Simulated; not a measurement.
# SPb, BLYP: a self-consistent calculation at fixed positions

Program: an electronic-structure code (development build), plane waves with its own PAW datasets. The cell is a known structure type with other elements put in, at an estimated volume. It was generated, and needn't be a real material.

## Input

Lengths are in Å, energies in eV and positions fractional. Keys for the starting density, mixing and convergence are left out.

```yaml
crystal:
  lattice:
    - [0.0, 2.99996, 2.99996]
    - [2.99996, 0.0, 2.99996]
    - [2.99996, 2.99996, 0.0]
  atoms:
    - { symbol: S, position: [0.5, 0.5, 0.5] }
    - { symbol: Pb, position: [0.0, 0.0, 0.0] }
kpoints:
  mp_grid: { grid: [5, 5, 5], shift: [0.0, 0.0, 0.0] }
magnetization:
  spin_polarized: false
scf:
  occupations: { method: gaussian, width: 0.0233 }
  lower_state_search: "off"
hamiltonian:
  pseudopotentials: { kind: paw }
  xc: blyp
basis:
  ecutwfc: 420
```

## Result

- Free energy: -12842.4693 eV per cell, -6421.2346 eV per atom (its zero depends on the PAW datasets)
- Energy extrapolated to zero smearing: -12842.4693 eV per cell
- Valence electrons: 20
- k-points at the start of the run: 10
- Spin: not polarised

Electrons near each atom are the smooth valence density's integral over a sphere (radii in Å: S 1.32, Pb 1.40). The spheres may overlap, only waves up to 11 Å⁻¹ are summed, and the values aren't ionic charges.

| Atom | Electrons |
|---|---|
| S 1 | 5.26 |
| Pb 2 | 11.85 |

Long-wave Fourier components of the smooth valence density, as its integral over the cell times exp(-iG·r), in electrons:

| h k l | d, Å | Re | Im |
|---|---|---|---|
| 1 1 1 | 3.464 | 5.18 | 0.00 |
| 0 0 1 | 3.464 | 5.18 | 0.00 |
| 0 1 0 | 3.464 | 5.18 | 0.00 |
| 1 0 0 | 3.464 | 5.18 | 0.00 |
| 0 1 1 | 3.000 | 10.1 | 0.00 |
| 1 0 1 | 3.000 | 10.1 | 0.00 |
| 1 1 0 | 3.000 | 10.1 | 0.00 |
| 1 2 1 | 2.121 | 5.76 | 0.00 |
| 2 1 1 | 2.121 | 5.76 | 0.00 |
| 0 1 -1 | 2.121 | 5.76 | 0.00 |
| 1 0 -1 | 2.121 | 5.76 | 0.00 |
| 1 1 2 | 2.121 | 5.76 | 0.00 |
| 1 -1 0 | 2.121 | 5.76 | 0.00 |
| 0 2 1 | 1.809 | 3.12 | 0.00 |

This state isn't known to be the ground state.
